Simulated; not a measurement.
# Bi4Se4Hg6, PBE: a self-consistent calculation at fixed positions

Program: an electronic-structure code (development build), plane waves with its own PAW datasets. The cell is a known structure type with other elements put in, then strained and with its atoms displaced. It was generated, and needn't be a real material.

## Input

Lengths are in Å, energies in eV and positions fractional. Keys for the starting density, mixing and convergence are left out.

```yaml
crystal:
  lattice:
    - [-4.434385, 4.375738, 4.531287]
    - [4.350948, -4.510926, 4.583038]
    - [4.572375, 4.648916, -4.666476]
  atoms:
    - { symbol: Bi, position: [0.065822, 0.081413, 0.088465] }
    - { symbol: Bi, position: [0.534842, 0.001504, 0.440726] }
    - { symbol: Bi, position: [0.405517, 0.513173, 0.978274] }
    - { symbol: Bi, position: [0.988898, 0.445772, 0.471744] }
    - { symbol: Se, position: [0.548757, 0.574167, 0.555253] }
    - { symbol: Se, position: [0.473737, 0.971304, 0.938461] }
    - { symbol: Se, position: [0.928445, 0.50059, 0.985816] }
    - { symbol: Se, position: [0.003177, 0.924156, 0.503443] }
    - { symbol: Hg, position: [0.230821, 0.585743, 0.340237] }
    - { symbol: Hg, position: [0.721586, 0.890141, 0.152511] }
    - { symbol: Hg, position: [0.346126, 0.286305, 0.586316] }
    - { symbol: Hg, position: [0.179862, 0.740531, 0.924428] }
    - { symbol: Hg, position: [0.576494, 0.312057, 0.240614] }
    - { symbol: Hg, position: [0.91797, 0.201688, 0.751548] }
kpoints:
  mp_grid: { grid: [3, 3, 3], shift: [0.5, 0.0, 0.0] }
magnetization:
  spin_polarized: false
scf:
  occupations: { method: fermi_dirac }
  lower_state_search: "off"
hamiltonian:
  pseudopotentials: { kind: paw }
  xc: pbe
basis:
  ecutwfc: 420
```

## Result

- Free energy: -154336.2488 eV per cell, -11024.0178 eV per atom (its zero depends on the PAW datasets)
- Energy extrapolated to zero smearing: -154336.0817 eV per cell
- Valence electrons: 244
- k-points at the start of the run: 14
- Spin: not polarised

Electrons near each atom are the smooth valence density's integral over a sphere (radii in Å: Bi 1.40, Se 1.40, Hg 1.40). The spheres may overlap, only waves up to 11 Å⁻¹ are summed, and the values aren't ionic charges.

| Atom | Electrons |
|---|---|
| Bi 1 | 12.76 |
| Bi 2 | 12.89 |
| Bi 3 | 12.93 |
| Bi 4 | 12.93 |
| Se 5 | 15.03 |
| Se 6 | 15.20 |
| Se 7 | 15.11 |
| Se 8 | 14.78 |
| Hg 9 | 18.78 |
| Hg 10 | 18.77 |
| Hg 11 | 18.67 |
| Hg 12 | 18.82 |
| Hg 13 | 18.71 |
| Hg 14 | 18.81 |

Long-wave Fourier components of the smooth valence density, as its integral over the cell times exp(-iG·r), in electrons:

| h k l | d, Å | Re | Im |
|---|---|---|---|
| 0 1 -1 | 6.505 | 2.34 | 19.8 |
| 0 0 1 | 6.440 | 1.17 | -12.1 |
| 1 0 -1 | 6.431 | -3.65 | -12.5 |
| 0 1 0 | 6.317 | -9.19 | -6.19 |
| 1 0 0 | 6.317 | -3.03 | -14.4 |
| 1 -1 0 | 6.248 | -9.94 | 20.4 |
| 1 1 -1 | 4.555 | -29.8 | -17.9 |
| 1 -1 1 | 4.509 | -29.1 | 2.31 |
| 1 -1 -1 | 4.460 | -23.4 | 0.93 |
| 1 1 -2 | 3.780 | -15.7 | -14.6 |
| 0 1 -2 | 3.768 | 17.4 | 42.9 |
| 1 0 -2 | 3.739 | -22.5 | -29.7 |
| 0 2 -1 | 3.695 | -13.4 | 18.4 |
| 1 0 1 | 3.672 | 16.6 | 17.3 |

This state isn't known to be the ground state.
